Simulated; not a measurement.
# F3Ag2Si2, PBE: a self-consistent calculation at fixed positions

Program: an electronic-structure code (development build), plane waves with its own PAW datasets. The cell is a crystal's, with a point defect. It was generated, and needn't be a real material.

## Input

Lengths are in Å, energies in eV and positions fractional. Keys for the starting density, mixing and convergence are left out.

```yaml
crystal:
  lattice:
    - [3.037219, 0.094266, -0.00328]
    - [-1.436973, 2.639902, 0.003856]
    - [-0.013388, 0.010442, 12.878339]
  atoms:
    - { symbol: F, position: [0.202379, 0.660396, 0.06436] }
    - { symbol: F, position: [0.692638, 0.427599, 0.574922] }
    - { symbol: F, position: [0.26894, 0.586236, 0.415788] }
    - { symbol: Ag, position: [0.342308, 0.664484, 0.241791] }
    - { symbol: Ag, position: [0.634838, 0.297746, 0.777797] }
    - { symbol: Si, position: [0.988853, 0.04636, 0.017272] }
    - { symbol: Si, position: [0.063243, 0.039589, 0.484674] }
kpoints:
  mp_grid: { grid: [7, 7, 2], shift: [0.5, 0.0, 0.0] }
magnetization:
  spin_polarized: false
scf:
  occupations: { method: fermi_dirac }
  lower_state_search: "off"
hamiltonian:
  pseudopotentials: { kind: paw }
  xc: pbe
basis:
  ecutwfc: 420
```

## Result

- Free energy: -18870.0192 eV per cell, -2695.7170 eV per atom (its zero depends on the PAW datasets)
- Energy extrapolated to zero smearing: -18869.9926 eV per cell
- Valence electrons: 67
- k-points at the start of the run: 50
- Spin: not polarised

Electrons near each atom are the smooth valence density's integral over a sphere (radii in Å: F 0.96, Ag 1.40, Si 1.40). The spheres may overlap, only waves up to 11 Å⁻¹ are summed, and the values aren't ionic charges.

| Atom | Electrons |
|---|---|
| F 1 | 6.91 |
| F 2 | 6.71 |
| F 3 | 6.85 |
| Ag 4 | 18.02 |
| Ag 5 | 17.86 |
| Si 6 | 4.39 |
| Si 7 | 4.09 |

Long-wave Fourier components of the smooth valence density, as its integral over the cell times exp(-iG·r), in electrons:

| h k l | d, Å | Re | Im |
|---|---|---|---|
| 0 0 1 | 12.878 | -1.56 | -4.04 |
| 0 0 2 | 6.439 | -16.0 | -0.24 |
| 0 0 3 | 4.293 | -8.82 | -4.82 |
| 0 0 4 | 3.220 | 20.5 | -11.7 |
| 1 0 0 | 2.713 | -13.7 | -6.11 |
| 0 1 0 | 2.683 | -19.5 | 3.15 |
| 1 0 -1 | 2.655 | 26.3 | -0.58 |
| 1 0 1 | 2.654 | -22.8 | -5.43 |
| 0 1 1 | 2.628 | 28.8 | 5.64 |
| 0 1 -1 | 2.626 | -20.0 | -1.41 |
| 0 0 5 | 2.576 | 17.1 | -7.36 |
| 1 -1 0 | 2.574 | -16.7 | 1.56 |
| 1 -1 -1 | 2.525 | -27.5 | -0.96 |
| 1 -1 1 | 2.522 | 20.5 | 2.50 |

This state isn't known to be the ground state.
